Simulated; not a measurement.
# Bi2Pb3Sn2S4, a composed functional: a self-consistent calculation at fixed positions

Program: an electronic-structure code (development build), plane waves with its own PAW datasets. The cell is a known structure type with other elements put in, at an estimated volume. It was generated, and needn't be a real material.

## Input

Lengths are in Å, energies in eV and positions fractional. Keys for the starting density, mixing and convergence are left out.

```yaml
crystal:
  lattice:
    - [4.148037, 0.0, 0.0]
    - [-2.074018, 3.592314, 0.0]
    - [-2.074018, 1.197435, 19.923045]
  atoms:
    - { symbol: Bi, position: [0.05416, 0.94584, 0.16248] }
    - { symbol: Bi, position: [0.94584, 0.05416, 0.83752] }
    - { symbol: Pb, position: [0.77739, 0.22261, 0.33217] }
    - { symbol: Pb, position: [0.22261, 0.77739, 0.66783] }
    - { symbol: Pb, position: [0.5, 0.5, 0.5] }
    - { symbol: Sn, position: [0.69161, 0.30839, 0.07483] }
    - { symbol: Sn, position: [0.30839, 0.69161, 0.92517] }
    - { symbol: S, position: [0.41621, 0.58379, 0.24863] }
    - { symbol: S, position: [0.58379, 0.41621, 0.75137] }
    - { symbol: S, position: [0.13877, 0.86123, 0.41631] }
    - { symbol: S, position: [0.86123, 0.13877, 0.58369] }
kpoints:
  mp_grid: { grid: [5, 5, 1], shift: [0.5, 0.5, 0.0] }
magnetization:
  spin_polarized: false
scf:
  occupations: { method: cold, width: 0.0159 }
  lower_state_search: "off"
hamiltonian:
  pseudopotentials: { kind: paw }
  xc: { exchange: { rpw86: 0.2, rpbe: 0.8 }, correlation: lyp }
basis:
  ecutwfc: 420
```

## Result

- Free energy: -76291.1412 eV per cell, -6935.5583 eV per atom (its zero depends on the PAW datasets)
- Energy extrapolated to zero smearing: -76291.1411 eV per cell
- Valence electrons: 124
- k-points at the start of the run: 9
- Spin: not polarised

Electrons near each atom are the smooth valence density's integral over a sphere (radii in Å: Bi 1.40, Pb 1.40, Sn 1.40, S 1.32). The spheres may overlap, only waves up to 11 Å⁻¹ are summed, and the values aren't ionic charges.

| Atom | Electrons |
|---|---|
| Bi 1 | 12.83 |
| Bi 2 | 12.83 |
| Pb 3 | 11.91 |
| Pb 4 | 11.91 |
| Pb 5 | 11.91 |
| Sn 6 | 12.20 |
| Sn 7 | 12.20 |
| S 8 | 5.31 |
| S 9 | 5.31 |
| S 10 | 5.34 |
| S 11 | 5.34 |

Long-wave Fourier components of the smooth valence density, as its integral over the cell times exp(-iG·r), in electrons:

| h k l | d, Å | Re | Im |
|---|---|---|---|
| 0 0 1 | 19.923 | 2.57 | 0.00 |
| 0 0 2 | 9.961 | -3.08 | 0.00 |
| 0 0 3 | 6.641 | -9.87 | 0.00 |
| 0 0 4 | 4.981 | -15.4 | 0.00 |
| 0 0 5 | 3.985 | -18.9 | 0.00 |
| 1 0 0 | 3.586 | 3.61 | 0.00 |
| 1 -1 -1 | 3.586 | 3.59 | 0.00 |
| 0 1 0 | 3.586 | 3.61 | 0.00 |
| 1 -1 0 | 3.567 | -4.89 | 0.00 |
| 0 1 1 | 3.567 | -4.85 | 0.00 |
| 1 0 -1 | 3.567 | -4.85 | 0.00 |
| 1 -1 -2 | 3.493 | 17.8 | 0.00 |
| 1 0 1 | 3.493 | 17.8 | 0.00 |
| 0 1 -1 | 3.493 | 17.8 | 0.00 |

This state isn't known to be the ground state.
